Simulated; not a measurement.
# Mn2N2O6, r2SCAN: a self-consistent calculation at fixed positions

Program: an electronic-structure code (development build), plane waves with its own PAW datasets. The cell is a known structure type with other elements put in, at an estimated volume. It was generated, and needn't be a real material.

## Input

Lengths are in Å, energies in eV and positions fractional. Keys for the starting density, mixing and convergence are left out.

```yaml
crystal:
  lattice:
    - [4.65328338, 0.0, 0.0]
    - [-2.32664118, 4.02986324, 0.0]
    - [-2.32664118, 1.34328808, 5.06557369]
  atoms:
    - { symbol: Mn, position: [0.0, 0.0, 0.0] }
    - { symbol: Mn, position: [0.5, 0.5, 0.5] }
    - { symbol: "N", position: [0.25, 0.75, 0.75] }
    - { symbol: "N", position: [0.75, 0.25, 0.25] }
    - { symbol: O, position: [0.5264, 0.75, 0.75] }
    - { symbol: O, position: [0.25, 0.0264, 0.75] }
    - { symbol: O, position: [0.9736, 0.4736, 0.75] }
    - { symbol: O, position: [0.4736, 0.25, 0.25] }
    - { symbol: O, position: [0.75, 0.9736, 0.25] }
    - { symbol: O, position: [0.0264, 0.5264, 0.25] }
kpoints:
  mp_grid: { grid: [5, 5, 4], shift: [0.0, 0.0, 0.0] }
magnetization:
  spin_polarized: false
scf:
  occupations: { method: fermi_dirac, width: 0.1289 }
  lower_state_search: "off"
hamiltonian:
  pseudopotentials: { kind: paw }
  xc: r2scan
basis:
  ecutwfc: 500
```

## Result

- Free energy: -11974.9743 eV per cell, -1197.4974 eV per atom (its zero depends on the PAW datasets)
- Energy extrapolated to zero smearing: -11974.8142 eV per cell
- Valence electrons: 76
- k-points at the start of the run: 33
- Spin: not polarised

Electrons near each atom are the smooth valence density's integral over a sphere (radii in Å: Mn 1.40, N 1.02, O 0.95). The spheres may overlap, only waves up to 11 Å⁻¹ are summed, and the values aren't ionic charges.

| Atom | Electrons |
|---|---|
| Mn 1 | 14.48 |
| Mn 2 | 14.48 |
| N 3 | 6.48 |
| N 4 | 6.48 |
| O 5 | 5.99 |
| O 6 | 5.99 |
| O 7 | 5.99 |
| O 8 | 5.99 |
| O 9 | 5.99 |
| O 10 | 5.99 |

Long-wave Fourier components of the smooth valence density, as its integral over the cell times exp(-iG·r), in electrons:

| h k l | d, Å | Re | Im |
|---|---|---|---|
| 1 0 -1 | 3.560 | 9.54 | 0.00 |
| 1 -1 0 | 3.560 | 9.54 | 0.00 |
| 0 1 1 | 3.560 | 9.54 | 0.00 |
| 1 -1 -2 | 2.764 | 30.7 | 0.00 |
| 0 1 -1 | 2.764 | 30.7 | 0.00 |
| 1 0 1 | 2.764 | 30.7 | 0.00 |
| 0 0 2 | 2.533 | -9.35 | 0.00 |
| 2 -1 -1 | 2.327 | 12.8 | 0.00 |
| 1 -2 -1 | 2.327 | 12.8 | 0.00 |
| 1 1 0 | 2.327 | 12.8 | 0.00 |
| 2 -1 -2 | 2.114 | 14.8 | 0.00 |
| 1 -2 0 | 2.114 | 14.8 | 0.00 |
| 1 -2 -2 | 2.114 | -14.8 | 0.00 |
| 2 -1 0 | 2.114 | -14.8 | 0.00 |

This state isn't known to be the ground state.
